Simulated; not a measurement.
# K2Ge2S8, r2SCAN with spin-orbit coupling: a self-consistent calculation at fixed positions

Program: an electronic-structure code (development build), plane waves with its own PAW datasets. The cell is a known structure type with other elements put in, at an estimated volume. It was generated, and needn't be a real material.

## Input

Lengths are in Å, energies in eV and positions fractional. Keys for the starting density, mixing and convergence are left out.

```yaml
crystal:
  lattice:
    - [0.0, 6.794395, 0.0]
    - [6.794395, 0.0, 0.0]
    - [3.397198, 3.397198, -7.600576]
  atoms:
    - { symbol: K, position: [0.125, 0.375, 0.25] }
    - { symbol: K, position: [0.875, 0.625, 0.75] }
    - { symbol: Ge, position: [0.375, 0.125, 0.75] }
    - { symbol: Ge, position: [0.625, 0.875, 0.25] }
    - { symbol: S, position: [0.4143, 0.2689, 0.9052] }
    - { symbol: S, position: [0.7689, 0.6805, 0.4052] }
    - { symbol: S, position: [0.1805, 0.8259, 0.9052] }
    - { symbol: S, position: [0.3259, 0.9143, 0.4052] }
    - { symbol: S, position: [0.5857, 0.7311, 0.0948] }
    - { symbol: S, position: [0.2311, 0.3195, 0.5948] }
    - { symbol: S, position: [0.8195, 0.1741, 0.0948] }
    - { symbol: S, position: [0.6741, 0.0857, 0.5948] }
kpoints:
  mp_grid: { grid: [3, 3, 3], shift: [0.0, 0.0, 0.5] }
magnetization:
  noncollinear: true
  spin_orbit: true
scf:
  occupations: { method: fermi_dirac }
hamiltonian:
  pseudopotentials: { kind: paw_fr }
  xc: r2scan
basis:
  ecutwfc: 500
```

## Result

- Free energy: -18928.0044 eV per cell, -1577.3337 eV per atom (its zero depends on the PAW datasets)
- Energy extrapolated to zero smearing: -18927.7046 eV per cell
- Valence electrons: 94
- k-points at the start of the run: 27 (the crystal's symmetry wasn't imposed)
- Spin: spinor wavefunctions, with every site's spin moment under 0.01 μB

Electrons near each atom are the smooth valence density's integral over a sphere (radii in Å: K 1.40, Ge 1.40, S 1.32). The spheres may overlap, only waves up to 11 Å⁻¹ are summed, and the values aren't ionic charges.

| Atom | Electrons |
|---|---|
| K 1 | 7.80 |
| K 2 | 7.80 |
| Ge 3 | 14.11 |
| Ge 4 | 14.11 |
| S 5 | 5.27 |
| S 6 | 5.27 |
| S 7 | 5.27 |
| S 8 | 5.27 |
| S 9 | 5.27 |
| S 10 | 5.27 |
| S 11 | 5.27 |
| S 12 | 5.27 |

Long-wave Fourier components of the smooth valence density, as its integral over the cell times exp(-iG·r), in electrons:

| h k l | d, Å | Re | Im |
|---|---|---|---|
| 0 1 1 | 6.203 | 14.8 | 0.00 |
| 1 0 1 | 6.203 | 14.8 | 0.00 |
| 0 1 0 | 6.203 | 14.8 | 0.00 |
| 1 0 0 | 6.203 | -14.8 | 0.00 |
| 0 1 2 | 4.062 | -13.8 | 0.00 |
| 1 0 2 | 4.062 | 13.8 | 0.00 |
| 0 1 -1 | 4.062 | -13.8 | 0.00 |
| 1 0 -1 | 4.062 | -13.8 | 0.00 |
| 1 1 2 | 4.061 | 36.6 | 0.00 |
| 1 -1 1 | 4.061 | 36.6 | 0.00 |
| 1 -1 -1 | 4.061 | -36.6 | 0.00 |
| 1 1 0 | 4.061 | -36.6 | 0.00 |
| 0 0 2 | 3.800 | -23.1 | 0.00 |
| 0 2 1 | 3.397 | 21.2 | 0.00 |

A later search on this cell and these settings reached a state 53 meV per atom lower, so the state above isn't the ground state.
